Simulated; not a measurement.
# Th6Ge4, a composed functional: a self-consistent calculation at fixed positions

Program: an electronic-structure code (development build), plane waves with its own PAW datasets. The cell is a known structure type with other elements put in, at an estimated volume, with no exact symmetry. It was generated, and needn't be a real material.

## Input

Lengths are in Å, energies in eV and positions fractional. Keys for the starting density, mixing and convergence are left out.

```yaml
crystal:
  lattice:
    - [8.00635409, 0.01398335, 0.05129904]
    - [0.01398335, 7.87902302, -0.01442281]
    - [0.0270597, -0.00760822, 4.34131037]
  atoms:
    - { symbol: Th, position: [0.00537, 0.998524, 0.009307] }
    - { symbol: Th, position: [0.519522, 0.464411, 0.993087] }
    - { symbol: Th, position: [0.173367, 0.685564, 0.519163] }
    - { symbol: Th, position: [0.326636, 0.179785, 0.460993] }
    - { symbol: Th, position: [0.803751, 0.288426, 0.522568] }
    - { symbol: Th, position: [0.672828, 0.797802, 0.562764] }
    - { symbol: Ge, position: [0.378397, 0.923452, 0.976832] }
    - { symbol: Ge, position: [0.09822, 0.376446, 0.007119] }
    - { symbol: Ge, position: [0.620148, 0.109271, 0.020742] }
    - { symbol: Ge, position: [0.900566, 0.627939, 0.975248] }
kpoints:
  mp_grid: { grid: [3, 3, 4], shift: [0.0, 0.5, 0.0] }
magnetization:
  spin_polarized: false
scf:
  occupations: { method: fermi_dirac }
  lower_state_search: "off"
hamiltonian:
  pseudopotentials: { kind: paw }
  xc:
    exchange: { pbe: { weight: 1.0, kappa: 0.513, mu: 0.2415 } }
    correlation: { pbe: { weight: 1.0, beta: 0.0839 } }
basis:
  ecutwfc: 420
```

## Result

- Free energy: -96638.8638 eV per cell, -9663.8864 eV per atom (its zero depends on the PAW datasets)
- Energy extrapolated to zero smearing: -96638.7016 eV per cell
- Valence electrons: 128
- k-points at the start of the run: 19
- Spin: not polarised

Electrons near each atom are the smooth valence density's integral over a sphere (radii in Å: Th 1.40, Ge 1.40). The spheres may overlap, only waves up to 11 Å⁻¹ are summed, and the values aren't ionic charges.

| Atom | Electrons |
|---|---|
| Th 1 | 8.63 |
| Th 2 | 8.60 |
| Th 3 | 8.49 |
| Th 4 | 8.59 |
| Th 5 | 8.57 |
| Th 6 | 8.51 |
| Ge 7 | 13.15 |
| Ge 8 | 13.02 |
| Ge 9 | 13.24 |
| Ge 10 | 13.11 |

Long-wave Fourier components of the smooth valence density, as its integral over the cell times exp(-iG·r), in electrons:

| h k l | d, Å | Re | Im |
|---|---|---|---|
| 1 0 0 | 8.006 | 1.04 | 1.47 |
| 0 1 0 | 7.879 | 4.48 | -4.18 |
| 1 1 0 | 5.626 | -17.4 | 2.17 |
| 1 -1 0 | 5.606 | -17.6 | -6.59 |
| 0 0 1 | 4.341 | 33.2 | 4.10 |
| 2 0 0 | 4.003 | 5.23 | -3.04 |
| 0 2 0 | 3.939 | 1.54 | -1.82 |
| 1 0 1 | 3.837 | -0.10 | 0.86 |
| 0 1 -1 | 3.808 | 8.94 | -1.14 |
| 0 1 1 | 3.796 | -3.87 | -4.18 |
| 1 0 -1 | 3.796 | 5.17 | -0.14 |
| 2 1 0 | 3.574 | -15.0 | 3.58 |
| 2 -1 0 | 3.564 | 7.72 | 3.99 |
| 1 2 0 | 3.540 | 8.54 | -6.00 |

This state isn't known to be the ground state.
